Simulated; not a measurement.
# SeCs2Cl6, PBE: a self-consistent calculation at fixed positions

Program: an electronic-structure code (development build), plane waves with its own PAW datasets. The cell matches entry 1010187 of the Crystallography Open Database, at 0.992 times its volume per atom.

## Input

Lengths are in Å, energies in eV and positions fractional. Keys for the starting density, mixing and convergence are left out.

```yaml
crystal:
  lattice:
    - [0.0, 5.11572, 5.11572]
    - [5.11572, 0.0, 5.11572]
    - [5.11572, 5.11572, 0.0]
  atoms:
    - { symbol: Se, position: [0.0, 0.0, 0.0] }
    - { symbol: Cs, position: [0.25, 0.25, 0.25] }
    - { symbol: Cs, position: [0.75, 0.75, 0.75] }
    - { symbol: Cl, position: [0.765, 0.235, 0.235] }
    - { symbol: Cl, position: [0.235, 0.765, 0.235] }
    - { symbol: Cl, position: [0.235, 0.765, 0.765] }
    - { symbol: Cl, position: [0.765, 0.235, 0.765] }
    - { symbol: Cl, position: [0.235, 0.235, 0.765] }
    - { symbol: Cl, position: [0.765, 0.765, 0.235] }
kpoints:
  mp_grid: { grid: [3, 3, 3], shift: [0.0, 0.0, 0.0] }
magnetization:
  spin_polarized: false
scf:
  occupations: { method: fermi_dirac }
  lower_state_search: "off"
hamiltonian:
  pseudopotentials: { kind: paw }
  xc: pbe
basis:
  ecutwfc: 420
```

## Result

- Free energy: -23298.0370 eV per cell, -2588.6708 eV per atom (its zero depends on the PAW datasets)
- Energy extrapolated to zero smearing: -23298.0370 eV per cell
- Valence electrons: 76
- k-points at the start of the run: 4
- Spin: not polarised

Electrons near each atom are the smooth valence density's integral over a sphere (radii in Å: Se 1.40, Cs 1.40, Cl 1.28). The spheres may overlap, only waves up to 11 Å⁻¹ are summed, and the values aren't ionic charges.

| Atom | Electrons |
|---|---|
| Se 1 | 14.85 |
| Cs 2 | 6.70 |
| Cs 3 | 6.70 |
| Cl 4 | 6.19 |
| Cl 5 | 6.19 |
| Cl 6 | 6.19 |
| Cl 7 | 6.19 |
| Cl 8 | 6.19 |
| Cl 9 | 6.19 |

Long-wave Fourier components of the smooth valence density, as its integral over the cell times exp(-iG·r), in electrons:

| h k l | d, Å | Re | Im |
|---|---|---|---|
| 0 1 0 | 5.907 | 17.3 | 0.00 |
| 1 0 0 | 5.907 | 17.3 | 0.00 |
| 1 1 1 | 5.907 | 17.3 | 0.00 |
| 0 0 1 | 5.907 | 17.3 | 0.00 |
| 0 1 1 | 5.116 | 12.9 | 0.00 |
| 1 0 1 | 5.116 | 12.9 | 0.00 |
| 1 1 0 | 5.116 | 12.9 | 0.00 |
| 0 1 -1 | 3.617 | 11.4 | 0.00 |
| 1 0 -1 | 3.617 | 11.4 | 0.00 |
| 1 1 2 | 3.617 | 11.4 | 0.00 |
| 1 2 1 | 3.617 | 11.4 | 0.00 |
| 1 -1 0 | 3.617 | 11.4 | 0.00 |
| 2 1 1 | 3.617 | 11.4 | 0.00 |
| 0 1 2 | 3.085 | 10.1 | 0.00 |

This state isn't known to be the ground state.
